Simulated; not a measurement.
# Ru2Ge2Pr, a composed functional: a self-consistent calculation at fixed positions

Program: an electronic-structure code (development build), plane waves with its own PAW datasets. The cell is a known structure type with other elements put in, at an estimated volume. It was generated, and needn't be a real material.

## Input

Lengths are in Å, energies in eV and positions fractional. Keys for the starting density, mixing and convergence are left out.

```yaml
crystal:
  lattice:
    - [0.0, 4.30297549, 0.0]
    - [4.30297549, 0.0, 0.0]
    - [2.15148724, 2.15148724, -5.00331855]
  atoms:
    - { symbol: Ru, position: [0.75, 0.25, 0.5] }
    - { symbol: Ru, position: [0.25, 0.75, 0.5] }
    - { symbol: Ge, position: [0.38, 0.38, 0.24] }
    - { symbol: Ge, position: [0.62, 0.62, 0.76] }
    - { symbol: Pr, position: [0.0, 0.0, 0.0] }
kpoints:
  mp_grid: { grid: [5, 5, 4], shift: [0.0, 0.0, 0.5] }
magnetization:
  spin_polarized: false
scf:
  occupations: { method: methfessel_paxton, width: 0.0314 }
  lower_state_search: "off"
hamiltonian:
  pseudopotentials: { kind: paw }
  xc: { exchange: pbe, correlation: lda }
basis:
  ecutwfc: 420
```

## Result

- Free energy: -27520.2241 eV per cell, -5504.0448 eV per atom (its zero depends on the PAW datasets)
- Energy extrapolated to zero smearing: -27520.2234 eV per cell
- Valence electrons: 73
- k-points at the start of the run: 30
- Spin: not polarised

Electrons near each atom are the smooth valence density's integral over a sphere (radii in Å: Ru 1.40, Ge 1.40, Pr 1.40). The spheres may overlap, only waves up to 11 Å⁻¹ are summed, and the values aren't ionic charges.

| Atom | Electrons |
|---|---|
| Ru 1 | 15.28 |
| Ru 2 | 15.28 |
| Ge 3 | 13.42 |
| Ge 4 | 13.42 |
| Pr 5 | 10.40 |

Long-wave Fourier components of the smooth valence density, as its integral over the cell times exp(-iG·r), in electrons:

| h k l | d, Å | Re | Im |
|---|---|---|---|
| 0 0 1 | 5.003 | -15.8 | 0.00 |
| 0 1 0 | 3.953 | -8.45 | 0.00 |
| 1 0 0 | 3.953 | -8.45 | 0.00 |
| 0 1 1 | 3.953 | -8.45 | 0.00 |
| 1 0 1 | 3.953 | -8.45 | 0.00 |
| 1 1 1 | 3.043 | 5.60 | 0.00 |
| 1 -1 0 | 3.043 | 5.60 | 0.00 |
| 0 1 2 | 2.636 | 16.0 | 0.00 |
| 0 1 -1 | 2.636 | 16.0 | 0.00 |
| 1 0 2 | 2.636 | 16.0 | 0.00 |
| 1 0 -1 | 2.636 | 16.0 | 0.00 |
| 1 1 0 | 2.600 | 22.3 | 0.00 |
| 1 1 2 | 2.600 | 22.3 | 0.00 |
| 1 -1 1 | 2.600 | 22.3 | 0.00 |

This state isn't known to be the ground state.
